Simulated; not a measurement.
# Ba2Al2Ge2H2Ni4Sn2Ho2, a composed functional: a self-consistent calculation at fixed positions

Program: an electronic-structure code (development build), plane waves with its own PAW datasets. The cell is a stack of two films. It was generated, and needn't be a real material.

## Input

Lengths are in Å, energies in eV and positions fractional. Keys for the starting density, mixing and convergence are left out.

```yaml
crystal:
  lattice:
    - [4.35331, 0.04674, 0.010721]
    - [2.217132, 3.793168, 0.020775]
    - [0.044048, 0.073132, 18.335123]
  atoms:
    - { symbol: Ba, position: [0.411933, 0.290296, 0.207331] }
    - { symbol: Ba, position: [0.364259, 0.280204, 0.479531] }
    - { symbol: Al, position: [0.065482, 0.972761, 0.086736] }
    - { symbol: Al, position: [0.030469, 0.935956, 0.351797] }
    - { symbol: Ge, position: [0.739399, 0.599735, 0.065555] }
    - { symbol: Ge, position: [0.751541, 0.651464, 0.339505] }
    - { symbol: H, position: [0.049647, 0.939911, 0.176446] }
    - { symbol: H, position: [0.096193, 0.928141, 0.443595] }
    - { symbol: Ni, position: [0.649073, 0.153509, 0.699525] }
    - { symbol: Ni, position: [0.947398, 0.475413, 0.904895] }
    - { symbol: Ni, position: [0.972814, 0.514386, 0.586607] }
    - { symbol: Ni, position: [0.323167, 0.836202, 0.807938] }
    - { symbol: Sn, position: [0.011499, 0.488973, 0.747989] }
    - { symbol: Sn, position: [0.34961, 0.789262, 0.964907] }
    - { symbol: Ho, position: [0.305298, 0.798356, 0.640434] }
    - { symbol: Ho, position: [0.655983, 0.155906, 0.860981] }
kpoints:
  mp_grid: { grid: [5, 5, 1], shift: [0.0, 0.0, 0.5] }
magnetization:
  spin_polarized: false
scf:
  occupations: { method: gaussian, width: 0.2035 }
  lower_state_search: "off"
hamiltonian:
  pseudopotentials: { kind: paw }
  xc: { exchange: pbe, correlation: pbe }
basis:
  ecutwfc: 420
```

## Result

- Free energy: -79637.6116 eV per cell, -4977.3507 eV per atom (its zero depends on the PAW datasets)
- Energy extrapolated to zero smearing: -79637.0367 eV per cell
- Valence electrons: 198
- k-points at the start of the run: 13
- Spin: not polarised

Electrons near each atom are the smooth valence density's integral over a sphere (radii in Å: Ba 1.40, Al 1.40, Ge 1.40, H 0.66, Ni 1.38, Sn 1.40, Ho 1.40). The spheres may overlap, only waves up to 11 Å⁻¹ are summed, and the values aren't ionic charges.

| Atom | Electrons |
|---|---|
| Ba 1 | 7.43 |
| Ba 2 | 7.52 |
| Al 3 | 2.48 |
| Al 4 | 2.36 |
| Ge 5 | 13.26 |
| Ge 6 | 13.14 |
| H 7 | 0.71 |
| H 8 | 0.70 |
| Ni 9 | 17.69 |
| Ni 10 | 17.75 |
| Ni 11 | 17.70 |
| Ni 12 | 17.66 |
| Sn 13 | 12.43 |
| Sn 14 | 12.61 |
| Ho 15 | 19.18 |
| Ho 16 | 19.28 |

Long-wave Fourier components of the smooth valence density, as its integral over the cell times exp(-iG·r), in electrons:

| h k l | d, Å | Re | Im |
|---|---|---|---|
| 0 0 1 | 18.334 | 12.2 | 68.7 |
| 0 0 2 | 9.167 | -16.2 | 7.45 |
| 0 0 3 | 6.112 | 11.2 | 14.6 |
| 0 0 4 | 4.584 | -30.5 | -6.35 |
| 1 1 0 | 3.805 | -16.1 | -16.1 |
| 0 1 0 | 3.769 | -21.3 | 17.3 |
| 1 0 0 | 3.735 | -0.98 | 10.2 |
| 1 1 1 | 3.732 | 3.96 | -1.49 |
| 1 1 -1 | 3.719 | 10.6 | -25.5 |
| 0 1 1 | 3.698 | 4.72 | 9.34 |
| 0 1 -1 | 3.686 | -1.79 | -7.26 |
| 0 0 5 | 3.667 | -6.38 | -9.68 |
| 1 0 1 | 3.660 | 3.61 | 11.0 |
| 1 0 -1 | 3.660 | -17.7 | 9.21 |

This state isn't known to be the ground state.
